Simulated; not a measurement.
# CsHgF3, PBE0: a self-consistent calculation at fixed positions

Program: an electronic-structure code (development build), plane waves with its own PAW datasets. The cell matches entry 1527533 of the Crystallography Open Database, at 1.028 times its volume per atom.

## Input

Lengths are in Å, energies in eV and positions fractional. Keys for the starting density, mixing and convergence are left out.

```yaml
crystal:
  lattice:
    - [4.613035, 0.0, 0.0]
    - [0.0, 4.613035, 0.0]
    - [0.0, 0.0, 4.613035]
  atoms:
    - { symbol: Cs, position: [0.0, 0.0, 0.0] }
    - { symbol: Hg, position: [0.5, 0.5, 0.5] }
    - { symbol: F, position: [0.0, 0.5, 0.5] }
    - { symbol: F, position: [0.5, 0.0, 0.5] }
    - { symbol: F, position: [0.5, 0.5, 0.0] }
kpoints:
  mp_grid: { grid: [2, 2, 2], shift: [0, 0, 0] }
magnetization:
  spin_polarized: false
scf:
  occupations: { method: cold, width: 0.1909 }
hamiltonian:
  pseudopotentials: { kind: paw }
  xc: pbe0
basis:
  ecutwfc: 420
```

## Result

The hybrid ran on the mesh above. Its free energy and density were then corrected to a 4×4×4 mesh, by adding the change that a PBE run showed between the two meshes.

- Free energy: -21914.9193 eV per cell, -4382.9839 eV per atom (its zero depends on the PAW datasets)
- Valence electrons: 50
- k-points at the start of the run: 4
- Spin: not polarised

Electrons near each atom are the smooth valence density's integral over a sphere (radii in Å: Cs 1.40, Hg 1.40, F 0.96). The spheres may overlap, only waves up to 11 Å⁻¹ are summed, and the values aren't ionic charges.

| Atom | Electrons |
|---|---|
| Cs 1 | 6.69 |
| Hg 2 | 18.32 |
| F 3 | 6.70 |
| F 4 | 6.70 |
| F 5 | 6.70 |

Long-wave Fourier components of the smooth valence density, as its integral over the cell times exp(-iG·r), in electrons:

| h k l | d, Å | Re | Im |
|---|---|---|---|
| 0 0 1 | 4.613 | -16.9 | 0.00 |
| 0 1 0 | 4.613 | -16.9 | 0.00 |
| 1 0 0 | 4.613 | -16.9 | 0.00 |
| 0 1 1 | 3.262 | 11.0 | 0.00 |
| 0 1 -1 | 3.262 | 11.0 | 0.00 |
| 1 0 1 | 3.262 | 11.0 | 0.00 |
| 1 0 -1 | 3.262 | 11.0 | 0.00 |
| 1 1 0 | 3.262 | 11.0 | 0.00 |
| 1 -1 0 | 3.262 | 11.0 | 0.00 |
| 1 1 1 | 2.663 | 6.45 | 0.00 |
| 1 1 -1 | 2.663 | 6.45 | 0.00 |
| 1 -1 1 | 2.663 | 6.45 | 0.00 |
| 1 -1 -1 | 2.663 | 6.45 | 0.00 |
| 0 0 2 | 2.307 | 24.8 | 0.00 |

This state isn't known to be the ground state.
